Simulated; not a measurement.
# Zr2O8Ge2, PBE: a self-consistent calculation at fixed positions

Program: an electronic-structure code (development build), plane waves with its own PAW datasets. The cell is strained, with displaced atoms. It was generated, and needn't be a real material.

## Input

Lengths are in Å, energies in eV and positions fractional. Keys for the starting density, mixing and convergence are left out.

```yaml
crystal:
  lattice:
    - [-0.029969, 4.937952, -0.013894]
    - [4.700181, -0.029969, 0.056795]
    - [2.273537, 2.469054, -5.353115]
  atoms:
    - { symbol: Zr, position: [0.512605, 0.49184, 0.982737] }
    - { symbol: Zr, position: [0.242093, 0.775656, 0.504646] }
    - { symbol: O, position: [0.249364, 0.381808, 0.82252] }
    - { symbol: O, position: [0.108405, 0.178719, 0.331199] }
    - { symbol: O, position: [0.905586, 0.801978, 0.824051] }
    - { symbol: O, position: [0.525066, 0.495376, 0.362988] }
    - { symbol: O, position: [0.475794, 0.903371, 0.663761] }
    - { symbol: O, position: [0.648637, 0.095587, 0.162984] }
    - { symbol: O, position: [0.848029, 0.427281, 0.661272] }
    - { symbol: O, position: [0.138045, 0.732349, 0.206466] }
    - { symbol: Ge, position: [0.036272, 0.973144, 0.97761] }
    - { symbol: Ge, position: [0.755713, 0.250359, 0.496972] }
kpoints:
  mp_grid: { grid: [4, 4, 4], shift: [0.0, 0.0, 0.5] }
magnetization:
  spin_polarized: false
scf:
  occupations: { method: fermi_dirac }
  lower_state_search: "off"
hamiltonian:
  pseudopotentials: { kind: paw }
  xc: pbe
basis:
  ecutwfc: 420
```

## Result

- Free energy: -21505.4237 eV per cell, -1792.1186 eV per atom (its zero depends on the PAW datasets)
- Energy extrapolated to zero smearing: -21505.4237 eV per cell
- Valence electrons: 100
- k-points at the start of the run: 32
- Spin: not polarised

Electrons near each atom are the smooth valence density's integral over a sphere (radii in Å: Zr 1.40, O 0.95, Ge 1.40). The spheres may overlap, only waves up to 11 Å⁻¹ are summed, and the values aren't ionic charges.

| Atom | Electrons |
|---|---|
| Zr 1 | 10.20 |
| Zr 2 | 10.50 |
| O 3 | 5.76 |
| O 4 | 5.84 |
| O 5 | 5.90 |
| O 6 | 5.74 |
| O 7 | 5.83 |
| O 8 | 5.72 |
| O 9 | 5.87 |
| O 10 | 5.78 |
| Ge 11 | 14.21 |
| Ge 12 | 14.70 |

Long-wave Fourier components of the smooth valence density, as the integral over the cell of the density times exp(-iG·r), in electrons:

| h k l | d, Å | Re | Im |
|---|---|---|---|
| 0 0 1 | 5.373 | -3.04 | 2.85 |
| 1 0 1 | 4.496 | 3.04 | -3.07 |
| 1 0 0 | 4.478 | 5.02 | 0.07 |
| 0 1 0 | 4.343 | 2.33 | -2.36 |
| 0 1 1 | 4.269 | 1.20 | 4.50 |
| 1 -1 0 | 3.425 | -1.61 | -5.32 |
| 1 1 1 | 3.383 | 0.87 | 3.12 |
| 1 -1 1 | 2.916 | 28.0 | -2.15 |
| 1 0 2 | 2.907 | 7.24 | 9.89 |
| 1 0 -1 | 2.892 | 8.20 | -8.03 |
| 0 1 -1 | 2.882 | 9.30 | 9.43 |
| 1 1 0 | 2.880 | 27.8 | 1.10 |
| 1 -1 -1 | 2.861 | 27.4 | -4.53 |
| 1 1 2 | 2.846 | 27.9 | 0.70 |

This state isn't known to be the ground state.
